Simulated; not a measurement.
# Ce2N2, LDA +U: a self-consistent calculation at fixed positions

Program: an electronic-structure code (development build), plane waves with its own PAW datasets. The cell is a known structure type with other elements put in, at an estimated volume. It was generated, and needn't be a real material.

## Input

Lengths are in Å, energies in eV and positions fractional. Keys for the starting density, mixing and convergence are left out.

```yaml
crystal:
  lattice:
    - [0.0, 5.02594635, 5.02594635]
    - [2.51297317, 0.0, 2.51297317]
    - [2.51297317, 2.51297317, 0.0]
  symmetry: { detect: false, time_reversal: true }
  atoms:
    - { symbol: Ce, position: [0.25, 0.5, 0.5], spin: 1.0 }
    - { symbol: Ce, position: [0.75, 0.5, 0.5], spin: 1.0 }
    - { symbol: "N", position: [0.0, 0.0, 0.0] }
    - { symbol: "N", position: [0.5, 0.0, 0.0] }
kpoints:
  mp_grid: { grid: [3, 6, 6], shift: [0.5, 0.0, 0.0] }
magnetization:
  spin_polarized: true
scf:
  occupations: { method: fermi_dirac, width: 0.0806 }
  lower_state_search: standard
hamiltonian:
  pseudopotentials: { kind: paw }
  xc: lda
  hubbard:
    projectors: all-electron-ortho-atomic
    sites: [{ species: Ce, l: f, u_eff: 2.96 }]
    double_counting: amf
basis:
  ecutwfc: 420
```

## Result

- Free energy: -13549.6967 eV per cell, -3387.4242 eV per atom (its zero depends on the PAW datasets)
- Energy extrapolated to zero smearing: -13549.6749 eV per cell
- Valence electrons: 34
- k-points at the start of the run: 56
- Spin: collinear
- Total spin moment of the cell: about 0.0 μB

Electrons near each atom are the smooth valence density's integral over a sphere (radii in Å: Ce 1.40, N 1.02). The spheres may overlap, only waves up to 11 Å⁻¹ are summed, and the values aren't ionic charges. The spin moments are the program's own, from other spheres that don't overlap.

| Atom | Electrons | Spin moment, μB |
|---|---|---|
| Ce 1 | 9.51 | 0.75 |
| Ce 2 | 9.51 | -0.75 |
| N 3 | 4.82 | 0.00 |
| N 4 | 4.82 | 0.00 |

Long-wave Fourier components of the smooth valence density, as its integral over the cell times exp(-iG·r), in electrons:

| h k l | d, Å | Re | Im |
|---|---|---|---|
| 2 0 0 | 2.902 | -1.96 | 0.00 |
| 2 1 1 | 2.902 | -1.97 | 0.00 |
| 0 0 1 | 2.902 | -1.97 | 0.00 |
| 0 1 0 | 2.902 | -1.97 | 0.00 |
| 2 0 1 | 2.513 | 12.4 | 0.00 |
| 2 1 0 | 2.513 | 12.4 | 0.00 |
| 0 1 1 | 2.513 | 12.4 | 0.00 |
| 4 1 1 | 1.777 | 4.65 | 0.00 |
| 2 0 -1 | 1.777 | 4.65 | 0.00 |
| 2 -1 0 | 1.777 | 4.65 | 0.00 |
| 0 1 -1 | 1.777 | 4.66 | 0.00 |
| 2 1 2 | 1.777 | 4.66 | 0.00 |
| 2 2 1 | 1.777 | 4.66 | 0.00 |
| 4 0 1 | 1.515 | 2.23 | 0.00 |

This state isn't known to be the ground state. An open f shell has many self-consistent states, and a run often ends in a higher one.
